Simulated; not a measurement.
# NaNbH3, a composed functional: a self-consistent calculation at fixed positions

Program: an electronic-structure code (development build), plane waves with its own PAW datasets. The cell is a known structure type with other elements put in, at an estimated volume. It was generated, and needn't be a real material.

## Input

Lengths are in Å, energies in eV and positions fractional. Keys for the starting density, mixing and convergence are left out.

```yaml
crystal:
  lattice:
    - [3.477234, 0.0, 0.0]
    - [0.0, 3.477234, 0.0]
    - [0.0, 0.0, 3.477234]
  atoms:
    - { symbol: Na, position: [0.5, 0.5, 0.5] }
    - { symbol: Nb, position: [0.0, 0.0, 0.0] }
    - { symbol: H, position: [0.0, 0.0, 0.5] }
    - { symbol: H, position: [0.5, 0.0, 0.0] }
    - { symbol: H, position: [0.0, 0.5, 0.0] }
kpoints:
  mp_grid: { grid: [5, 5, 5], shift: [0.0, 0.0, 0.0] }
magnetization:
  spin_polarized: false
scf:
  occupations: { method: fermi_dirac }
  lower_state_search: "off"
hamiltonian:
  pseudopotentials: { kind: paw }
  xc: { exchange: r2scan, correlation: pbesol }
basis:
  ecutwfc: 500
```

## Result

- Free energy: -6108.6954 eV per cell, -1221.7391 eV per atom (its zero depends on the PAW datasets)
- Energy extrapolated to zero smearing: -6108.6753 eV per cell
- Valence electrons: 25
- k-points at the start of the run: 10
- Spin: not polarised

Electrons near each atom are the smooth valence density's integral over a sphere (radii in Å: Na 1.40, Nb 1.40, H 0.66). The spheres may overlap, only waves up to 11 Å⁻¹ are summed, and the values aren't ionic charges.

| Atom | Electrons |
|---|---|
| Na 1 | 8.58 |
| Nb 2 | 11.81 |
| H 3 | 0.84 |
| H 4 | 0.84 |
| H 5 | 0.84 |

Long-wave Fourier components of the smooth valence density, as its integral over the cell times exp(-iG·r), in electrons:

| h k l | d, Å | Re | Im |
|---|---|---|---|
| 0 0 1 | 3.477 | 1.58 | 0.00 |
| 0 1 0 | 3.477 | 1.58 | 0.00 |
| 1 0 0 | 3.477 | 1.58 | 0.00 |
| 0 1 1 | 2.459 | 10.7 | 0.00 |
| 0 1 -1 | 2.459 | 10.7 | 0.00 |
| 1 0 1 | 2.459 | 10.7 | 0.00 |
| 1 0 -1 | 2.459 | 10.7 | 0.00 |
| 1 1 0 | 2.459 | 10.7 | 0.00 |
| 1 -1 0 | 2.459 | 10.7 | 0.00 |
| 1 1 1 | 2.008 | -3.12 | 0.00 |
| 1 1 -1 | 2.008 | -3.12 | 0.00 |
| 1 -1 1 | 2.008 | -3.12 | 0.00 |
| 1 -1 -1 | 2.008 | -3.12 | 0.00 |
| 0 0 2 | 1.739 | 8.80 | 0.00 |

This state isn't known to be the ground state.
